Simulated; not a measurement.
# LuGe3, a composed functional: a self-consistent calculation at fixed positions

Program: an electronic-structure code (development build), plane waves with its own PAW datasets. The cell is a known structure type with other elements put in, then strained and with its atoms displaced. It was generated, and needn't be a real material.

## Input

Lengths are in Å, energies in eV and positions fractional. Keys for the starting density, mixing and convergence are left out.

```yaml
crystal:
  lattice:
    - [4.156661, 0.018446, 0.004426]
    - [0.018446, 4.183876, 0.014455]
    - [0.004426, 0.014455, 4.16914]
  atoms:
    - { symbol: Lu, position: [0.001704, 0.999721, 0.991767] }
    - { symbol: Ge, position: [0.002593, 0.503228, 0.478991] }
    - { symbol: Ge, position: [0.514543, 0.997259, 0.492725] }
    - { symbol: Ge, position: [0.479457, 0.502535, 0.997908] }
kpoints:
  mp_grid: { grid: [4, 4, 4], shift: [0.0, 0.5, 0.0] }
magnetization:
  spin_polarized: false
scf:
  occupations: { method: fermi_dirac }
  lower_state_search: "off"
hamiltonian:
  pseudopotentials: { kind: paw }
  xc: { exchange: r2scan, correlation: pbe }
basis:
  ecutwfc: 500
```

## Result

- Free energy: -27649.2516 eV per cell, -6912.3129 eV per atom (its zero depends on the PAW datasets)
- Energy extrapolated to zero smearing: -27649.2202 eV per cell
- Valence electrons: 67
- k-points at the start of the run: 32
- Spin: not polarised

Electrons near each atom are the smooth valence density's integral over a sphere (radii in Å: Lu 1.40, Ge 1.40). The spheres may overlap, only waves up to 11 Å⁻¹ are summed, and the values aren't ionic charges.

| Atom | Electrons |
|---|---|
| Lu 1 | 22.99 |
| Ge 2 | 12.97 |
| Ge 3 | 12.98 |
| Ge 4 | 12.97 |

Long-wave Fourier components of the smooth valence density, as its integral over the cell times exp(-iG·r), in electrons:

| h k l | d, Å | Re | Im |
|---|---|---|---|
| 0 1 0 | 4.184 | 8.85 | 0.64 |
| 0 0 1 | 4.169 | 8.89 | -0.81 |
| 1 0 0 | 4.157 | 8.94 | -0.82 |
| 0 1 1 | 2.963 | 7.30 | 1.40 |
| 1 1 0 | 2.962 | 7.33 | 1.99 |
| 1 0 1 | 2.947 | 7.49 | -2.21 |
| 0 1 -1 | 2.943 | 7.19 | -1.73 |
| 1 0 -1 | 2.941 | 7.39 | -2.05 |
| 1 -1 0 | 2.936 | 7.26 | 2.16 |
| 1 1 1 | 2.422 | 40.0 | 2.26 |
| 1 1 -1 | 2.407 | 39.7 | -2.47 |
| 1 -1 -1 | 2.404 | 39.6 | -2.20 |
| 1 -1 1 | 2.397 | 39.6 | 2.50 |
| 0 2 0 | 2.092 | 35.7 | -0.24 |

This state isn't known to be the ground state.
